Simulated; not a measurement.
# Cr4S7Cd2, r2SCAN: a self-consistent calculation at fixed positions

Program: an electronic-structure code (development build), plane waves with its own PAW datasets. The cell is a crystal's, with a point defect. It was generated, and needn't be a real material.

## Input

Lengths are in Å, energies in eV and positions fractional. Keys for the starting density, mixing and convergence are left out.

```yaml
crystal:
  lattice:
    - [0.014881, 5.212503, 5.253208]
    - [5.279568, -0.055021, 5.32311]
    - [5.214942, 5.217779, 0.009605]
  atoms:
    - { symbol: Cr, position: [0.620298, 0.628814, 0.619147] }
    - { symbol: Cr, position: [0.117858, 0.619676, 0.634719] }
    - { symbol: Cr, position: [0.632236, 0.623558, 0.121871] }
    - { symbol: Cr, position: [0.623609, 0.117302, 0.629067] }
    - { symbol: S, position: [0.385154, 0.38686, 0.399007] }
    - { symbol: S, position: [0.414084, 0.865006, 0.858778] }
    - { symbol: S, position: [0.383342, 0.387403, 0.823815] }
    - { symbol: S, position: [0.838856, 0.387857, 0.385353] }
    - { symbol: S, position: [0.86023, 0.865073, 0.851987] }
    - { symbol: S, position: [0.392175, 0.826518, 0.388444] }
    - { symbol: S, position: [0.862345, 0.85074, 0.415514] }
    - { symbol: Cd, position: [0.003932, 0.003723, 0.991746] }
    - { symbol: Cd, position: [0.248813, 0.245454, 0.254171] }
kpoints:
  mp_grid: { grid: [3, 3, 3], shift: [0.5, 0.0, 0.0] }
magnetization:
  spin_polarized: false
scf:
  occupations: { method: fermi_dirac }
  lower_state_search: "off"
hamiltonian:
  pseudopotentials: { kind: paw }
  xc: r2scan
basis:
  ecutwfc: 500
```

## Result

- Free energy: -36408.3085 eV per cell, -2800.6391 eV per atom (its zero depends on the PAW datasets)
- Energy extrapolated to zero smearing: -36407.8929 eV per cell
- Valence electrons: 138
- k-points at the start of the run: 14
- Spin: not polarised

Electrons near each atom are the smooth valence density's integral over a sphere (radii in Å: Cr 1.40, S 1.32, Cd 1.40). The spheres may overlap, only waves up to 11 Å⁻¹ are summed, and the values aren't ionic charges.

| Atom | Electrons |
|---|---|
| Cr 1 | 13.05 |
| Cr 2 | 13.09 |
| Cr 3 | 13.00 |
| Cr 4 | 13.16 |
| S 5 | 5.35 |
| S 6 | 5.36 |
| S 7 | 5.36 |
| S 8 | 5.36 |
| S 9 | 5.37 |
| S 10 | 5.32 |
| S 11 | 5.34 |
| Cd 12 | 18.66 |
| Cd 13 | 18.72 |

Long-wave Fourier components of the smooth valence density, as its integral over the cell times exp(-iG·r), in electrons:

| h k l | d, Å | Re | Im |
|---|---|---|---|
| 0 1 0 | 6.141 | 1.53 | 5.80 |
| 1 1 1 | 6.056 | -7.17 | 0.12 |
| 0 0 1 | 6.041 | -7.09 | 1.53 |
| 1 0 0 | 6.034 | -5.66 | -0.74 |
| 1 1 0 | 5.283 | -1.84 | 3.17 |
| 1 0 1 | 5.242 | 2.37 | -3.86 |
| 0 1 1 | 5.239 | 0.84 | 5.08 |
| 1 2 1 | 3.748 | 34.7 | -0.97 |
| 0 1 -1 | 3.742 | 34.6 | -2.26 |
| 1 -1 0 | 3.723 | 34.4 | 1.39 |
| 2 1 1 | 3.700 | 27.4 | -1.06 |
| 1 0 -1 | 3.692 | 27.4 | -0.44 |
| 1 1 2 | 3.688 | 27.8 | -1.22 |
| 1 2 0 | 3.207 | 27.6 | 22.9 |

This state isn't known to be the ground state.
